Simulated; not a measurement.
# DyAu3, a composed functional: a self-consistent calculation at fixed positions

Program: an electronic-structure code (development build), plane waves with its own PAW datasets. The cell is a known structure type with other elements put in, at an estimated volume. It was generated, and needn't be a real material.

## Input

Lengths are in Å, energies in eV and positions fractional. Keys for the starting density, mixing and convergence are left out.

```yaml
crystal:
  lattice:
    - [4.271223, 0.0, 0.0]
    - [0.0, 4.271223, 0.0]
    - [0.0, 0.0, 4.271223]
  atoms:
    - { symbol: Dy, position: [0.0, 0.0, 0.0] }
    - { symbol: Au, position: [0.0, 0.5, 0.5] }
    - { symbol: Au, position: [0.5, 0.0, 0.5] }
    - { symbol: Au, position: [0.5, 0.5, 0.0] }
kpoints:
  mp_grid: { grid: [4, 4, 4], shift: [0.0, 0.0, 0.0] }
magnetization:
  spin_polarized: false
scf:
  occupations: { method: tetrahedron }
  lower_state_search: "off"
hamiltonian:
  pseudopotentials: { kind: paw }
  xc: { exchange: rpbe, correlation: pbe }
basis:
  ecutwfc: 420
```

## Result

- Free energy: -50104.7514 eV per cell, -12526.1879 eV per atom (its zero depends on the PAW datasets)
- Valence electrons: 77
- k-points at the start of the run: 10
- Spin: not polarised

Electrons near each atom are the smooth valence density's integral over a sphere (radii in Å: Dy 1.40, Au 1.40). The spheres may overlap, only waves up to 11 Å⁻¹ are summed, and the values aren't ionic charges.

| Atom | Electrons |
|---|---|
| Dy 1 | 17.97 |
| Au 2 | 17.85 |
| Au 3 | 17.85 |
| Au 4 | 17.85 |

Long-wave Fourier components of the smooth valence density, as its integral over the cell times exp(-iG·r), in electrons:

| h k l | d, Å | Re | Im |
|---|---|---|---|
| 0 0 1 | 4.271 | 0.63 | 0.00 |
| 0 1 0 | 4.271 | 0.63 | 0.00 |
| 1 0 0 | 4.271 | 0.63 | 0.00 |
| 0 1 1 | 3.020 | 0.97 | 0.00 |
| 0 1 -1 | 3.020 | 0.97 | 0.00 |
| 1 0 1 | 3.020 | 0.97 | 0.00 |
| 1 0 -1 | 3.020 | 0.97 | 0.00 |
| 1 1 0 | 3.020 | 0.97 | 0.00 |
| 1 -1 0 | 3.020 | 0.97 | 0.00 |
| 1 1 1 | 2.466 | 39.4 | 0.00 |
| 1 1 -1 | 2.466 | 39.4 | 0.00 |
| 1 -1 1 | 2.466 | 39.4 | 0.00 |
| 1 -1 -1 | 2.466 | 39.4 | 0.00 |
| 0 0 2 | 2.136 | 32.9 | 0.00 |

A later search on this cell and these settings reached a state 44 meV per atom lower, so the state above isn't the ground state.
